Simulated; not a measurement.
# Eu2Au2Se2F2, PBE: a self-consistent calculation at fixed positions

Program: an electronic-structure code (development build), plane waves with its own PAW datasets. The cell is a known structure type with other elements put in, then strained and with its atoms displaced. It was generated, and needn't be a real material.

## Input

Lengths are in Å, energies in eV and positions fractional. Keys for the starting density, mixing and convergence are left out.

```yaml
crystal:
  lattice:
    - [4.064042, -0.007774, 0.00872]
    - [-0.007774, 4.08328, 0.015107]
    - [0.01935, 0.033522, 9.06366]
  atoms:
    - { symbol: Eu, position: [0.248824, 0.253809, 0.356434] }
    - { symbol: Eu, position: [0.741102, 0.742328, 0.658284] }
    - { symbol: Au, position: [0.771154, 0.262611, 0.000982] }
    - { symbol: Au, position: [0.250307, 0.758135, 0.01082] }
    - { symbol: Se, position: [0.749062, 0.742469, 0.203712] }
    - { symbol: Se, position: [0.250035, 0.254269, 0.805575] }
    - { symbol: F, position: [0.739058, 0.247229, 0.500531] }
    - { symbol: F, position: [0.243538, 0.747556, 0.50423] }
kpoints:
  mp_grid: { grid: [5, 5, 2], shift: [0.0, 0.0, 0.5] }
magnetization:
  spin_polarized: false
scf:
  occupations: { method: fermi_dirac }
  lower_state_search: "off"
hamiltonian:
  pseudopotentials: { kind: paw }
  xc: pbe
basis:
  ecutwfc: 420
```

## Result

- Free energy: -56381.8020 eV per cell, -7047.7252 eV per atom (its zero depends on the PAW datasets)
- Energy extrapolated to zero smearing: -56380.9137 eV per cell
- Valence electrons: 118
- k-points at the start of the run: 25
- Spin: not polarised

Electrons near each atom are the smooth valence density's integral over a sphere (radii in Å: Eu 1.40, Au 1.40, Se 1.40, F 0.96). The spheres may overlap, only waves up to 11 Å⁻¹ are summed, and the values aren't ionic charges.

| Atom | Electrons |
|---|---|
| Eu 1 | 14.76 |
| Eu 2 | 14.75 |
| Au 3 | 17.87 |
| Au 4 | 17.87 |
| Se 5 | 15.11 |
| Se 6 | 15.11 |
| F 7 | 6.73 |
| F 8 | 6.73 |

Long-wave Fourier components of the smooth valence density, as its integral over the cell times exp(-iG·r), in electrons:

| h k l | d, Å | Re | Im |
|---|---|---|---|
| 0 0 1 | 9.063 | 13.6 | -0.56 |
| 0 0 2 | 4.532 | 13.2 | -0.61 |
| 0 1 0 | 4.083 | -2.22 | 0.00 |
| 1 0 0 | 4.064 | 1.05 | -0.16 |
| 0 1 1 | 3.733 | 5.34 | 0.13 |
| 1 0 1 | 3.714 | 6.40 | -0.44 |
| 0 1 -1 | 3.712 | -5.76 | 0.22 |
| 1 0 -1 | 3.702 | -1.94 | 0.64 |
| 0 1 2 | 3.045 | 33.8 | -2.34 |
| 1 0 2 | 3.032 | 31.3 | -1.89 |
| 0 1 -2 | 3.022 | -32.4 | -2.76 |
| 0 0 3 | 3.021 | 13.1 | -3.15 |
| 1 0 -2 | 3.019 | -27.9 | -3.02 |
| 1 -1 0 | 2.886 | 6.52 | -0.15 |

This state isn't known to be the ground state.
